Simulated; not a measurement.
# Te4K4Mn2, r2SCAN: a self-consistent calculation at fixed positions

Program: an electronic-structure code (development build), plane waves with its own PAW datasets. The cell is strained, with displaced atoms. It was generated, and needn't be a real material.

## Input

Lengths are in Å, energies in eV and positions fractional. Keys for the starting density, mixing and convergence are left out.

```yaml
crystal:
  lattice:
    - [0.015473, 0.008456, 6.871877]
    - [7.408259, -0.048861, 0.016835]
    - [3.650313, 6.969484, -3.418844]
  atoms:
    - { symbol: Te, position: [0.948473, 0.22497, 0.787058] }
    - { symbol: Te, position: [0.110262, 0.660503, 0.231189] }
    - { symbol: Te, position: [0.561931, 0.087493, 0.200038] }
    - { symbol: Te, position: [0.402353, 0.87382, 0.803967] }
    - { symbol: K, position: [0.176233, 0.141974, 0.315737] }
    - { symbol: K, position: [0.932747, 0.830335, 0.685721] }
    - { symbol: K, position: [0.378391, 0.460672, 0.724335] }
    - { symbol: K, position: [0.657355, 0.490289, 0.343445] }
    - { symbol: Mn, position: [0.221201, 0.985947, 0.976444] }
    - { symbol: Mn, position: [0.767842, 0.004039, 0.997086] }
kpoints:
  mp_grid: { grid: [3, 3, 3], shift: [0.5, 0.5, 0.0] }
magnetization:
  spin_polarized: false
scf:
  occupations: { method: fermi_dirac }
  lower_state_search: "off"
hamiltonian:
  pseudopotentials: { kind: paw }
  xc: r2scan
basis:
  ecutwfc: 500
```

## Result

- Free energy: -41958.9312 eV per cell, -4195.8931 eV per atom (its zero depends on the PAW datasets)
- Energy extrapolated to zero smearing: -41958.7594 eV per cell
- Valence electrons: 130
- k-points at the start of the run: 14
- Spin: not polarised

Electrons near each atom are the smooth valence density's integral over a sphere (radii in Å: Te 1.40, K 1.40, Mn 1.40). The spheres may overlap, only waves up to 11 Å⁻¹ are summed, and the values aren't ionic charges.

| Atom | Electrons |
|---|---|
| Te 1 | 14.53 |
| Te 2 | 14.13 |
| Te 3 | 14.16 |
| Te 4 | 14.20 |
| K 5 | 7.84 |
| K 6 | 7.87 |
| K 7 | 7.84 |
| K 8 | 7.83 |
| Mn 9 | 14.80 |
| Mn 10 | 14.10 |

Long-wave Fourier components of the smooth valence density, as the integral over the cell of the density times exp(-iG·r), in electrons:

| h k l | d, Å | Re | Im |
|---|---|---|---|
| 0 0 1 | 6.998 | 30.2 | 2.97 |
| 0 1 0 | 6.583 | 37.6 | 0.04 |
| 0 1 1 | 6.512 | 34.5 | 8.34 |
| 1 0 0 | 6.175 | 4.18 | -9.74 |
| 1 0 -1 | 6.162 | -2.97 | -7.27 |
| 1 1 0 | 5.049 | 8.68 | 0.35 |
| 1 -1 -1 | 5.027 | 9.34 | -4.83 |
| 1 1 -1 | 4.109 | -21.2 | -12.0 |
| 1 -1 0 | 4.104 | -14.5 | 0.68 |
| 1 1 1 | 4.081 | 24.7 | 12.4 |
| 1 -1 -2 | 4.062 | 20.4 | -7.48 |
| 0 1 -1 | 3.971 | 31.6 | -6.42 |
| 0 1 2 | 3.924 | 22.1 | 3.42 |
| 1 0 1 | 3.864 | 2.14 | 2.90 |

This state isn't known to be the ground state. Spin polarisation was switched off, and a magnetic state may lie much lower.
